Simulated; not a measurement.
# Ca2Cu2O3, a composed functional: a self-consistent calculation at fixed positions

Program: an electronic-structure code (development build), plane waves with its own PAW datasets. The cell is a crystal's, with a point defect. It was generated, and needn't be a real material.

## Input

Lengths are in Å, energies in eV and positions fractional. Keys for the starting density, mixing and convergence are left out.

```yaml
crystal:
  lattice:
    - [3.851443, 0.019713, -0.014498]
    - [0.019713, 3.863748, 0.011069]
    - [-0.023893, 0.018241, 6.334873]
  atoms:
    - { symbol: Ca, position: [0.529737, 0.532296, 0.220161] }
    - { symbol: Ca, position: [0.509922, 0.43737, 0.689172] }
    - { symbol: Cu, position: [0.985628, 0.016236, 0.029075] }
    - { symbol: Cu, position: [0.984794, 0.009564, 0.48166] }
    - { symbol: O, position: [0.028445, 0.456931, 0.993967] }
    - { symbol: O, position: [0.523301, 0.973272, 0.019395] }
    - { symbol: O, position: [0.488236, 0.917976, 0.538489] }
kpoints:
  mp_grid: { grid: [5, 5, 3], shift: [0.5, 0.5, 0.0] }
magnetization:
  spin_polarized: false
scf:
  occupations: { method: fermi_dirac }
  lower_state_search: "off"
hamiltonian:
  pseudopotentials: { kind: paw }
  xc: { exchange: rpbe, correlation: lda }
basis:
  ecutwfc: 420
```

## Result

- Free energy: -18742.5624 eV per cell, -2677.5089 eV per atom (its zero depends on the PAW datasets)
- Energy extrapolated to zero smearing: -18742.5282 eV per cell
- Valence electrons: 76
- k-points at the start of the run: 38
- Spin: not polarised

Electrons near each atom are the smooth valence density's integral over a sphere (radii in Å: Ca 1.40, Cu 1.40, O 0.95). The spheres may overlap, only waves up to 11 Å⁻¹ are summed, and the values aren't ionic charges.

| Atom | Electrons |
|---|---|
| Ca 1 | 8.73 |
| Ca 2 | 8.72 |
| Cu 3 | 19.62 |
| Cu 4 | 18.64 |
| O 5 | 5.76 |
| O 6 | 5.77 |
| O 7 | 5.75 |

Long-wave Fourier components of the smooth valence density, as its integral over the cell times exp(-iG·r), in electrons:

| h k l | d, Å | Re | Im |
|---|---|---|---|
| 0 0 1 | 6.335 | 4.14 | -4.85 |
| 0 1 0 | 3.864 | 23.5 | -1.82 |
| 1 0 0 | 3.851 | 13.2 | 4.12 |
| 0 1 1 | 3.307 | -0.69 | -5.83 |
| 1 0 -1 | 3.302 | 4.11 | 4.80 |
| 0 1 -1 | 3.290 | -5.83 | 1.36 |
| 1 0 1 | 3.280 | 6.87 | -4.51 |
| 0 0 2 | 3.167 | 32.0 | -11.2 |
| 1 1 0 | 2.742 | 25.5 | -2.89 |
| 1 -1 0 | 2.714 | 25.4 | 7.67 |
| 1 1 -1 | 2.517 | -3.05 | 4.82 |
| 1 1 1 | 2.515 | -8.48 | -4.39 |
| 1 -1 -1 | 2.503 | -7.23 | 7.66 |
| 1 -1 1 | 2.486 | -2.36 | -2.67 |

This state isn't known to be the ground state.
